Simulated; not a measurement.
# SbF6K, PBE with spin-orbit coupling: a self-consistent calculation at fixed positions

Program: an electronic-structure code (development build), plane waves with its own PAW datasets. The cell is a known structure type with other elements put in, then strained and with its atoms displaced. It was generated, and needn't be a real material.

## Input

Lengths are in Å, energies in eV and positions fractional. Keys for the starting density, mixing and convergence are left out.

```yaml
crystal:
  lattice:
    - [0.001936, 4.202553, 4.15061]
    - [4.251007, -0.00149, 4.154037]
    - [4.323102, 4.278074, -0.073585]
  atoms:
    - { symbol: Sb, position: [0.994485, 0.991269, 0.017442] }
    - { symbol: F, position: [0.753564, 0.236766, 0.240268] }
    - { symbol: F, position: [0.239669, 0.805108, 0.182666] }
    - { symbol: F, position: [0.185226, 0.817168, 0.777151] }
    - { symbol: F, position: [0.782446, 0.228358, 0.776117] }
    - { symbol: F, position: [0.237984, 0.192095, 0.766951] }
    - { symbol: F, position: [0.771945, 0.764634, 0.236171] }
    - { symbol: K, position: [0.541996, 0.481731, 0.487176] }
kpoints:
  mp_grid: { grid: [4, 4, 4], shift: [0.0, 0.0, 0.0] }
magnetization:
  noncollinear: true
  spin_orbit: true
scf:
  occupations: { method: fermi_dirac, width: 0.0269 }
hamiltonian:
  pseudopotentials: { kind: paw_fr }
  xc: pbe
basis:
  ecutwfc: 420
```

## Result

- Free energy: -12876.4531 eV per cell, -1609.5566 eV per atom (its zero depends on the PAW datasets)
- Energy extrapolated to zero smearing: -12876.4531 eV per cell
- Valence electrons: 66
- k-points at the start of the run: 36
- Spin: spinor wavefunctions, with every site's spin moment under 0.01 μB

Electrons near each atom are the smooth valence density's integral over a sphere (radii in Å: Sb 1.40, F 0.96, K 1.40). The spheres may overlap, only waves up to 11 Å⁻¹ are summed, and the values aren't ionic charges.

| Atom | Electrons |
|---|---|
| Sb 1 | 14.79 |
| F 2 | 6.72 |
| F 3 | 6.83 |
| F 4 | 6.82 |
| F 5 | 6.75 |
| F 6 | 6.77 |
| F 7 | 6.77 |
| K 8 | 8.12 |

Long-wave Fourier components of the smooth valence density, as its integral over the cell times exp(-iG·r), in electrons:

| h k l | d, Å | Re | Im |
|---|---|---|---|
| 0 0 1 | 4.979 | 10.9 | -1.30 |
| 0 1 0 | 4.869 | 13.7 | -0.73 |
| 1 1 1 | 4.864 | 11.9 | 0.37 |
| 1 0 0 | 4.862 | 10.5 | 2.54 |
| 0 1 1 | 4.285 | 30.5 | 5.16 |
| 1 0 1 | 4.240 | 30.5 | -1.43 |
| 1 1 0 | 4.188 | 29.9 | -3.12 |
| 1 1 2 | 3.040 | 4.33 | -0.04 |
| 1 0 -1 | 3.020 | 3.17 | -4.94 |
| 0 1 -1 | 3.007 | 4.98 | 1.03 |
| 1 -1 0 | 2.989 | 4.76 | -7.68 |
| 1 2 1 | 2.971 | 5.09 | -1.33 |
| 2 1 1 | 2.953 | 3.53 | 0.75 |
| 0 1 2 | 2.605 | 1.92 | -0.66 |

This state isn't known to be the ground state.
